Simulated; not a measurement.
# CuS2, PBE: a self-consistent calculation at fixed positions

Program: an electronic-structure code (development build), plane waves with its own PAW datasets. The cell is a known structure type with other elements put in, at an estimated volume. It was generated, and needn't be a real material.

## Input

Lengths are in Å, energies in eV and positions fractional. Keys for the starting density, mixing and convergence are left out.

```yaml
crystal:
  lattice:
    - [3.30974319, 0.0, 0.0]
    - [-1.6548716, 2.86632466, 0.0]
    - [0.0, 0.0, 4.69746944]
  atoms:
    - { symbol: Cu, position: [0.0, 0.0, 0.0] }
    - { symbol: S, position: [0.3333, 0.6667, 0.7121] }
    - { symbol: S, position: [0.6667, 0.3333, 0.2879] }
kpoints:
  mp_grid: { grid: [6, 6, 4], shift: [0.0, 0.0, 0.5] }
magnetization:
  spin_polarized: false
scf:
  occupations: { method: fermi_dirac }
  lower_state_search: "off"
hamiltonian:
  pseudopotentials: { kind: paw }
  xc: pbe
basis:
  ecutwfc: 420
```

## Result

- Free energy: -8428.6964 eV per cell, -2809.5655 eV per atom (its zero depends on the PAW datasets)
- Energy extrapolated to zero smearing: -8428.6662 eV per cell
- Valence electrons: 31
- k-points at the start of the run: 42
- Spin: not polarised

Electrons near each atom are the smooth valence density's integral over a sphere (radii in Å: Cu 1.40, S 1.32). The spheres may overlap, only waves up to 11 Å⁻¹ are summed, and the values aren't ionic charges.

| Atom | Electrons |
|---|---|
| Cu 1 | 18.94 |
| S 2 | 5.24 |
| S 3 | 5.24 |

Long-wave Fourier components of the smooth valence density, as the integral over the cell of the density times exp(-iG·r), in electrons:

| h k l | d, Å | Re | Im |
|---|---|---|---|
| 0 0 1 | 4.697 | 14.8 | 0.00 |
| 0 1 0 | 2.866 | 11.8 | 0.00 |
| 1 0 0 | 2.866 | 11.8 | 0.00 |
| 1 -1 0 | 2.866 | 11.8 | 0.00 |
| 0 1 1 | 2.447 | 10.6 | 0.00 |
| 0 1 -1 | 2.447 | 16.2 | 0.00 |
| 1 0 1 | 2.447 | 16.2 | 0.00 |
| 1 0 -1 | 2.447 | 10.6 | 0.00 |
| 1 -1 1 | 2.447 | 10.6 | 0.00 |
| 1 -1 -1 | 2.447 | 16.2 | 0.00 |
| 0 0 2 | 2.349 | 10.0 | 0.00 |
| 0 1 2 | 1.817 | 11.2 | 0.00 |
| 0 1 -2 | 1.817 | 10.5 | 0.00 |
| 1 0 2 | 1.817 | 10.5 | 0.00 |

This state isn't known to be the ground state.
